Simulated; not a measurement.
# LiCs2F6Ga, PBE: a self-consistent calculation at fixed positions

Program: an electronic-structure code (development build), plane waves with its own PAW datasets. The cell is strained, with displaced atoms. It was generated, and needn't be a real material.

## Input

Lengths are in Å, energies in eV and positions fractional. Keys for the starting density, mixing and convergence are left out.

```yaml
crystal:
  lattice:
    - [3.204322, 5.535366, -0.024513]
    - [-3.043692, 5.442626, -0.130799]
    - [0.086505, -0.072981, 4.945099]
  atoms:
    - { symbol: Li, position: [0.979381, 0.990024, 0.495138] }
    - { symbol: Cs, position: [0.345416, 0.367815, 0.273529] }
    - { symbol: Cs, position: [0.659773, 0.682257, 0.751951] }
    - { symbol: F, position: [0.142021, 0.132425, 0.753819] }
    - { symbol: F, position: [0.724506, 0.194208, 0.73491] }
    - { symbol: F, position: [0.152499, 0.723488, 0.730455] }
    - { symbol: F, position: [0.279845, 0.922603, 0.266415] }
    - { symbol: F, position: [0.854228, 0.912576, 0.263018] }
    - { symbol: F, position: [0.843106, 0.353192, 0.202403] }
    - { symbol: Ga, position: [0.011593, 0.973507, 0.924797] }
kpoints:
  mp_grid: { grid: [4, 4, 4], shift: [0.5, 0.5, 0.5] }
magnetization:
  spin_polarized: false
scf:
  occupations: { method: fermi_dirac }
  lower_state_search: "off"
hamiltonian:
  pseudopotentials: { kind: paw }
  xc: pbe
basis:
  ecutwfc: 420
```

## Result

- Free energy: -20187.5228 eV per cell, -2018.7523 eV per atom (its zero depends on the PAW datasets)
- Energy extrapolated to zero smearing: -20187.5228 eV per cell
- Valence electrons: 76
- k-points at the start of the run: 32
- Spin: not polarised

Electrons near each atom are the smooth valence density's integral over a sphere (radii in Å: Li 1.40, Cs 1.40, F 0.96, Ga 1.40). The spheres may overlap, only waves up to 11 Å⁻¹ are summed, and the values aren't ionic charges.

| Atom | Electrons |
|---|---|
| Li 1 | 5.23 |
| Cs 2 | 6.70 |
| Cs 3 | 6.71 |
| F 4 | 6.74 |
| F 5 | 6.73 |
| F 6 | 6.87 |
| F 7 | 6.65 |
| F 8 | 6.72 |
| F 9 | 6.65 |
| Ga 10 | 13.57 |

Long-wave Fourier components of the smooth valence density, as its integral over the cell times exp(-iG·r), in electrons:

| h k l | d, Å | Re | Im |
|---|---|---|---|
| 1 0 0 | 5.498 | 20.0 | -0.07 |
| 1 1 0 | 5.485 | 22.9 | -2.62 |
| 0 1 0 | 5.357 | 19.7 | -0.41 |
| 0 0 1 | 4.941 | 5.97 | 4.87 |
| 1 1 -1 | 3.727 | 5.18 | -10.0 |
| 0 1 -1 | 3.716 | 7.04 | -4.16 |
| 1 0 1 | 3.705 | 8.11 | 6.29 |
| 1 0 -1 | 3.646 | 6.75 | -3.65 |
| 1 1 1 | 3.618 | 6.64 | 4.42 |
| 0 1 1 | 3.554 | 2.94 | 3.07 |
| 2 1 0 | 3.198 | 10.4 | 2.00 |
| 1 -1 0 | 3.122 | 8.26 | -5.56 |
| 1 2 0 | 3.115 | 7.88 | 0.05 |
| 2 0 0 | 2.749 | -7.90 | -0.59 |

This state isn't known to be the ground state.
